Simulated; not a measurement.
# La4Se4Cu4S4, a composed functional: a self-consistent calculation at fixed positions

Program: an electronic-structure code (development build), plane waves with its own PAW datasets. The cell is a known structure type with other elements put in, then strained and with its atoms displaced. It was generated, and needn't be a real material.

## Input

Lengths are in Å, energies in eV and positions fractional. Keys for the starting density, mixing and convergence are left out.

```yaml
crystal:
  lattice:
    - [6.049923, -0.003196, -0.040046]
    - [-0.003822, 7.321525, 0.026855]
    - [-0.657403, 0.026032, 6.990592]
  atoms:
    - { symbol: La, position: [0.326544, 0.022298, 0.217826] }
    - { symbol: La, position: [0.639233, 0.511545, 0.290712] }
    - { symbol: La, position: [0.634157, 0.967604, 0.792846] }
    - { symbol: La, position: [0.349725, 0.483671, 0.720579] }
    - { symbol: Se, position: [0.128206, 0.392404, 0.264426] }
    - { symbol: Se, position: [0.87691, 0.889787, 0.234248] }
    - { symbol: Se, position: [0.872136, 0.613599, 0.724236] }
    - { symbol: Se, position: [0.126095, 0.092998, 0.78588] }
    - { symbol: Cu, position: [0.065589, 0.64808, 0.033372] }
    - { symbol: Cu, position: [0.929433, 0.151637, 0.464378] }
    - { symbol: Cu, position: [0.950771, 0.337485, 0.959611] }
    - { symbol: Cu, position: [0.06585, 0.83499, 0.538759] }
    - { symbol: S, position: [0.602534, 0.271987, 0.006816] }
    - { symbol: S, position: [0.408419, 0.768791, 0.509062] }
    - { symbol: S, position: [0.423451, 0.725812, 0.00876] }
    - { symbol: S, position: [0.592859, 0.234258, 0.515009] }
kpoints:
  mp_grid: { grid: [3, 3, 3], shift: [0.0, 0.5, 0.0] }
magnetization:
  spin_polarized: false
scf:
  occupations: { method: fermi_dirac, width: 0.0946 }
  lower_state_search: "off"
hamiltonian:
  pseudopotentials: { kind: paw }
  xc: { exchange: { rpbe: 0.24, rpw86: 0.76 }, correlation: pbe }
basis:
  ecutwfc: 420
```

## Result

- Free energy: -77432.2760 eV per cell, -4839.5173 eV per atom (its zero depends on the PAW datasets)
- Energy extrapolated to zero smearing: -77432.2741 eV per cell
- Valence electrons: 208
- k-points at the start of the run: 14
- Spin: not polarised

Electrons near each atom are the smooth valence density's integral over a sphere (radii in Å: La 1.40, Se 1.40, Cu 1.40, S 1.32). The spheres may overlap, only waves up to 11 Å⁻¹ are summed, and the values aren't ionic charges.

| Atom | Electrons |
|---|---|
| La 1 | 8.30 |
| La 2 | 8.36 |
| La 3 | 8.32 |
| La 4 | 8.34 |
| Se 5 | 15.24 |
| Se 6 | 15.22 |
| Se 7 | 15.23 |
| Se 8 | 15.20 |
| Cu 9 | 18.80 |
| Cu 10 | 18.77 |
| Cu 11 | 18.86 |
| Cu 12 | 18.94 |
| S 13 | 5.64 |
| S 14 | 5.72 |
| S 15 | 5.67 |
| S 16 | 5.67 |

Long-wave Fourier components of the smooth valence density, as its integral over the cell times exp(-iG·r), in electrons:

| h k l | d, Å | Re | Im |
|---|---|---|---|
| 0 1 0 | 7.321 | -0.15 | 1.88 |
| 0 0 1 | 6.986 | 1.35 | 0.96 |
| 1 0 0 | 6.020 | 69.3 | -2.20 |
| 0 1 1 | 5.073 | -28.6 | -2.03 |
| 0 1 -1 | 5.036 | -23.8 | -3.46 |
| 1 0 -1 | 4.804 | 1.90 | -3.12 |
| 1 -1 0 | 4.651 | -3.16 | 0.71 |
| 1 1 0 | 4.649 | 5.37 | 0.80 |
| 1 0 1 | 4.350 | 1.07 | -3.96 |
| 1 -1 -1 | 4.027 | -40.1 | 5.32 |
| 1 1 -1 | 4.007 | -44.5 | -2.13 |
| 1 1 1 | 3.747 | -18.0 | -3.40 |
| 1 -1 1 | 3.732 | -13.0 | 2.04 |
| 0 2 0 | 3.661 | -6.10 | -0.53 |

This state isn't known to be the ground state.
